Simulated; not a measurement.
# Ca2Ti2Si2O10, r2SCAN: a self-consistent calculation at fixed positions

Program: an electronic-structure code (development build), plane waves with its own PAW datasets. The cell is a slab in vacuum. It was generated, and needn't be a real material.

## Input

Lengths are in Å, energies in eV and positions fractional. Keys for the starting density, mixing and convergence are left out.

```yaml
crystal:
  lattice:
    - [6.999065, 0.0, 0.0]
    - [2.468012, -6.015398, 0.0]
    - [0.0, 0.0, 20.90599871]
  atoms:
    - { symbol: Ca, position: [0.739852, 0.467036, 0.51976338] }
    - { symbol: Ca, position: [0.237949, 0.980873, 0.45397952] }
    - { symbol: Ti, position: [0.475458, 0.984165, 0.5876896] }
    - { symbol: Ti, position: [0.00519, 0.95273, 0.59341813] }
    - { symbol: Si, position: [0.231194, 0.492943, 0.50573918] }
    - { symbol: Si, position: [0.750484, 0.952917, 0.45089187] }
    - { symbol: O, position: [0.220355, 0.98214, 0.56499174] }
    - { symbol: O, position: [0.75942, 0.47599, 0.40747256] }
    - { symbol: O, position: [0.08311, 0.625095, 0.56780708] }
    - { symbol: O, position: [0.382121, 0.3047, 0.56052478] }
    - { symbol: O, position: [0.887674, 0.796454, 0.40658187] }
    - { symbol: O, position: [0.602645, 0.164576, 0.41849847] }
    - { symbol: O, position: [0.627667, 0.852762, 0.50409749] }
    - { symbol: O, position: [0.864092, 0.076561, 0.50260968] }
    - { symbol: O, position: [0.356636, 0.589013, 0.47370816] }
    - { symbol: O, position: [0.107107, 0.358697, 0.46743995] }
kpoints:
  mp_grid: { grid: [3, 3, 1], shift: [0.0, 0.5, 0.0] }
magnetization:
  spin_polarized: false
scf:
  occupations: { method: fermi_dirac }
  lower_state_search: "off"
hamiltonian:
  pseudopotentials: { kind: paw }
  xc: r2scan
efield:
  axis: 3
  dipole_correction: true
  amplitude: 0.179
basis:
  ecutwfc: 500
```

## Result

- Free energy: -15618.1205 eV per cell, -976.1325 eV per atom (its zero depends on the PAW datasets)
- Energy extrapolated to zero smearing: -15617.9314 eV per cell
- Valence electrons: 112
- k-points at the start of the run: 5
- Spin: not polarised

Electrons near each atom are the smooth valence density's integral over a sphere (radii in Å: Ca 1.40, Ti 1.40, Si 1.40, O 0.95). The spheres may overlap, only waves up to 11 Å⁻¹ are summed, and the values aren't ionic charges.

| Atom | Electrons |
|---|---|
| Ca 1 | 8.41 |
| Ca 2 | 8.37 |
| Ti 3 | 11.10 |
| Ti 4 | 11.44 |
| Si 5 | 7.69 |
| Si 6 | 8.20 |
| O 7 | 5.87 |
| O 8 | 5.19 |
| O 9 | 5.74 |
| O 10 | 5.71 |
| O 11 | 5.82 |
| O 12 | 5.73 |
| O 13 | 5.81 |
| O 14 | 5.76 |
| O 15 | 5.98 |
| O 16 | 5.76 |

Long-wave Fourier components of the smooth valence density, as the integral over the cell of the density times exp(-iG·r), in electrons:

| h k l | d, Å | Re | Im |
|---|---|---|---|
| 0 0 1 | 20.906 | -102 | 5.39 |
| 0 0 2 | 10.453 | 75.2 | -8.67 |
| 0 0 3 | 6.969 | -40.9 | 8.93 |
| 1 0 0 | 6.475 | 3.20 | -0.80 |
| 1 0 1 | 6.185 | 6.18 | 1.68 |
| 1 0 -1 | 6.185 | -11.1 | 1.10 |
| 0 1 0 | 6.015 | 18.0 | 3.26 |
| 0 1 1 | 5.781 | -16.5 | 6.36 |
| 0 1 -1 | 5.781 | -13.2 | -11.2 |
| 1 1 0 | 5.590 | -1.30 | 2.71 |
| 1 0 2 | 5.505 | -13.4 | -3.00 |
| 1 0 -2 | 5.505 | 14.7 | -2.18 |
| 1 1 1 | 5.401 | 0.78 | -1.26 |
| 1 1 -1 | 5.401 | 1.31 | -1.96 |

This state isn't known to be the ground state.
